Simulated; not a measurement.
# Al6Li2I2, a composed functional: a self-consistent calculation at fixed positions

Program: an electronic-structure code (development build), plane waves with its own PAW datasets. The cell is a known structure type with other elements put in, at an estimated volume. It was generated, and needn't be a real material.

## Input

Lengths are in Å, energies in eV and positions fractional. Keys for the starting density, mixing and convergence are left out.

```yaml
crystal:
  lattice:
    - [5.996629, 0.0, 0.0]
    - [-2.998314, 5.193236, 0.0]
    - [0.0, 0.0, 5.659469]
  atoms:
    - { symbol: Al, position: [0.3425, 0.094, 0.9152] }
    - { symbol: Al, position: [0.2485, 0.3425, 0.4152] }
    - { symbol: Al, position: [0.906, 0.2485, 0.9152] }
    - { symbol: Al, position: [0.6575, 0.906, 0.4152] }
    - { symbol: Al, position: [0.7515, 0.6575, 0.9152] }
    - { symbol: Al, position: [0.094, 0.7515, 0.4152] }
    - { symbol: Li, position: [0.0, 0.0, 0.661] }
    - { symbol: Li, position: [0.0, 0.0, 0.161] }
    - { symbol: I, position: [0.3333, 0.6667, 0.25] }
    - { symbol: I, position: [0.6666, 0.3333, 0.75] }
kpoints:
  mp_grid: { grid: [2, 2, 2], shift: [0, 0, 0] }
magnetization:
  spin_polarized: false
scf:
  occupations: { method: fermi_dirac }
hamiltonian:
  pseudopotentials: { kind: paw }
  xc:
    exchange: pbe
    correlation: pbe
    exx: { coeff: 0.343, omega: 0.154 }
basis:
  ecutwfc: 420
```

## Result

The hybrid ran on the mesh above. Its free energy and density were then corrected to a 4×4×3 mesh, by adding the change that a PBE run showed between the two meshes.

- Free energy: -18644.0137 eV per cell, -1864.4014 eV per atom (its zero depends on the PAW datasets)
- Valence electrons: 58
- k-points at the start of the run: 8
- Spin: not polarised

Electrons near each atom are the smooth valence density's integral over a sphere (radii in Å: Al 1.40, Li 1.40, I 1.40). The spheres may overlap, only waves up to 11 Å⁻¹ are summed, and the values aren't ionic charges.

| Atom | Electrons |
|---|---|
| Al 1 | 2.87 |
| Al 2 | 2.87 |
| Al 3 | 2.87 |
| Al 4 | 2.87 |
| Al 5 | 2.87 |
| Al 6 | 2.87 |
| Li 7 | 3.70 |
| Li 8 | 3.70 |
| I 9 | 16.12 |
| I 10 | 16.12 |

Long-wave Fourier components of the smooth valence density, as its integral over the cell times exp(-iG·r), in electrons:

| h k l | d, Å | Re | Im |
|---|---|---|---|
| 0 1 0 | 5.193 | -7.76 | 0.00 |
| 1 0 0 | 5.193 | -7.77 | 0.00 |
| 1 -1 0 | 5.193 | -7.77 | 0.00 |
| 0 1 1 | 3.826 | 21.5 | -1.38 |
| 0 1 -1 | 3.826 | -21.5 | -1.38 |
| 1 0 1 | 3.826 | -21.5 | 1.37 |
| 1 0 -1 | 3.826 | 21.5 | 1.38 |
| 1 -1 1 | 3.826 | 21.5 | -1.37 |
| 1 -1 -1 | 3.826 | -21.5 | -1.38 |
| 1 1 0 | 2.998 | 22.8 | 0.01 |
| 1 -2 0 | 2.998 | 22.8 | 0.01 |
| 2 -1 0 | 2.998 | 22.8 | 0.01 |
| 0 0 2 | 2.830 | -19.9 | -1.30 |
| 1 1 1 | 2.650 | 0.42 | -0.55 |

This state isn't known to be the ground state.
